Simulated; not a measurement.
# Sm4Bi4, PBE +U: a self-consistent calculation at fixed positions

Program: an electronic-structure code (development build), plane waves with its own PAW datasets. The cell is strained, with displaced atoms. It was generated, and needn't be a real material.

## Input

Lengths are in Å, energies in eV and positions fractional. Keys for the starting density, mixing and convergence are left out.

```yaml
crystal:
  lattice:
    - [-3.160571, 3.159961, 6.331863]
    - [3.118728, -3.147159, 6.304541]
    - [3.107222, 3.121133, -0.00726]
  atoms:
    - { symbol: Sm, position: [0.994492, 0.010327, 0.999534], spin: 5.0 }
    - { symbol: Sm, position: [0.992793, 0.499747, 0.492917], spin: -5.0 }
    - { symbol: Sm, position: [0.505183, 0.001122, 0.500735], spin: 5.0 }
    - { symbol: Sm, position: [0.502159, 0.487318, 0.993312], spin: -5.0 }
    - { symbol: Bi, position: [0.244729, 0.263179, 0.999446], spin: 0.0 }
    - { symbol: Bi, position: [0.256669, 0.747954, 0.495884], spin: 0.0 }
    - { symbol: Bi, position: [0.738772, 0.255553, 0.499661], spin: 0.0 }
    - { symbol: Bi, position: [0.749387, 0.753444, 0.99644], spin: 0.0 }
kpoints:
  mp_grid: { grid: [3, 3, 4], shift: [0.5, 0.5, 0.5] }
magnetization:
  spin_polarized: true
scf:
  occupations: { method: fermi_dirac }
hamiltonian:
  pseudopotentials: { kind: paw }
  xc: pbe
  hubbard:
    projectors: all-electron-ortho-atomic
    sites: [{ species: Sm, l: f, u_eff: 4.68 }]
basis:
  ecutwfc: 420
```

## Result

- Free energy: -82566.6279 eV per cell, -10320.8285 eV per atom (its zero depends on the PAW datasets)
- Energy extrapolated to zero smearing: -82566.4636 eV per cell
- Valence electrons: 124
- k-points at the start of the run: 18
- Spin: collinear
- Total spin moment of the cell: about 0.1 μB

Electrons near each atom are the smooth valence density's integral over a sphere (radii in Å: Sm 1.40, Bi 1.40). The spheres may overlap, only waves up to 11 Å⁻¹ are summed, and the values aren't ionic charges. The spin moments are the program's own, from other spheres that don't overlap.

| Atom | Electrons | Spin moment, μB |
|---|---|---|
| Sm 1 | 13.75 | 5.57 |
| Sm 2 | 13.76 | -5.51 |
| Sm 3 | 13.76 | 5.52 |
| Sm 4 | 13.78 | -5.46 |
| Bi 5 | 13.09 | 0.00 |
| Bi 6 | 13.04 | 0.00 |
| Bi 7 | 13.14 | -0.01 |
| Bi 8 | 13.08 | 0.00 |

Long-wave Fourier components of the smooth valence density, as its integral over the cell times exp(-iG·r), in electrons:

| h k l | d, Å | Re | Im |
|---|---|---|---|
| 1 0 0 | 7.297 | -1.13 | 1.76 |
| 0 1 0 | 7.255 | -1.44 | -2.11 |
| 1 1 0 | 6.318 | -0.01 | 1.34 |
| 1 -1 0 | 4.450 | -0.09 | 0.86 |
| 0 0 1 | 4.404 | 0.00 | 0.04 |
| 2 1 0 | 3.816 | -1.70 | -2.27 |
| 1 2 0 | 3.798 | 1.17 | -1.64 |
| 0 1 -1 | 3.774 | -0.20 | -1.50 |
| 1 0 1 | 3.773 | 1.03 | -1.24 |
| 1 0 -1 | 3.768 | 1.85 | 0.60 |
| 0 1 1 | 3.756 | -0.02 | -1.27 |
| 2 0 0 | 3.649 | 2.74 | -0.57 |
| 0 2 0 | 3.628 | 2.64 | 2.60 |
| 1 1 -1 | 3.619 | 2.76 | 0.66 |

This state isn't known to be the ground state. An open f shell has many self-consistent states, and a run often ends in a higher one.
